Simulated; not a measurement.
# Tb2Ru2As2O2, PBE: a self-consistent calculation at fixed positions

Program: an electronic-structure code (development build), plane waves with its own PAW datasets. The cell is disordered. It was generated, and needn't be a real material.

## Input

Lengths are in Å, energies in eV and positions fractional. Keys for the starting density, mixing and convergence are left out.

```yaml
crystal:
  lattice:
    - [5.443853, 0.059224, 0.101759]
    - [-0.330594, 4.633678, -0.127585]
    - [-0.445567, -1.744377, 5.787946]
  atoms:
    - { symbol: Tb, position: [0.193052, 0.666856, 0.115683] }
    - { symbol: Tb, position: [0.65433, 0.234456, 0.121892] }
    - { symbol: Ru, position: [0.579842, 0.969306, 0.512299] }
    - { symbol: Ru, position: [0.853321, 0.552282, 0.618646] }
    - { symbol: As, position: [0.995038, 0.120457, 0.762466] }
    - { symbol: As, position: [0.293828, 0.397841, 0.571107] }
    - { symbol: O, position: [0.746512, 0.685362, 0.98358] }
    - { symbol: O, position: [0.523612, 0.754025, 0.79089] }
kpoints:
  mp_grid: { grid: [4, 4, 3], shift: [0.5, 0.0, 0.5] }
magnetization:
  spin_polarized: false
scf:
  occupations: { method: fermi_dirac }
  lower_state_search: "off"
hamiltonian:
  pseudopotentials: { kind: paw }
  xc: pbe
basis:
  ecutwfc: 420
```

## Result

- Free energy: -42479.9342 eV per cell, -5309.9918 eV per atom (its zero depends on the PAW datasets)
- Energy extrapolated to zero smearing: -42479.1001 eV per cell
- Valence electrons: 112
- k-points at the start of the run: 24
- Spin: not polarised

Electrons near each atom are the smooth valence density's integral over a sphere (radii in Å: Tb 1.40, Ru 1.40, As 1.40, O 0.95). The spheres may overlap, only waves up to 11 Å⁻¹ are summed, and the values aren't ionic charges.

| Atom | Electrons |
|---|---|
| Tb 1 | 16.86 |
| Tb 2 | 16.88 |
| Ru 3 | 15.05 |
| Ru 4 | 15.14 |
| As 5 | 14.24 |
| As 6 | 14.13 |
| O 7 | 5.55 |
| O 8 | 5.57 |

Long-wave Fourier components of the smooth valence density, as its integral over the cell times exp(-iG·r), in electrons:

| h k l | d, Å | Re | Im |
|---|---|---|---|
| 0 0 1 | 5.748 | -4.26 | 13.2 |
| 1 0 0 | 5.417 | -3.07 | 9.80 |
| 0 1 0 | 4.406 | -8.22 | -1.19 |
| 0 1 -1 | 4.185 | -1.97 | 4.18 |
| 1 0 -1 | 4.113 | 9.89 | -10.8 |
| 1 0 1 | 3.791 | 1.36 | 13.0 |
| 1 -1 0 | 3.566 | -14.9 | 9.88 |
| 1 -1 1 | 3.344 | -20.4 | 17.2 |
| 1 1 0 | 3.287 | -2.11 | 11.3 |
| 1 1 -1 | 3.281 | 5.74 | 14.7 |
| 0 1 1 | 3.065 | 1.14 | 6.58 |
| 0 0 2 | 2.874 | 8.73 | -36.0 |
| 0 1 -2 | 2.849 | -1.49 | -12.8 |
| 1 -1 -1 | 2.791 | 1.81 | -29.2 |

This state isn't known to be the ground state.
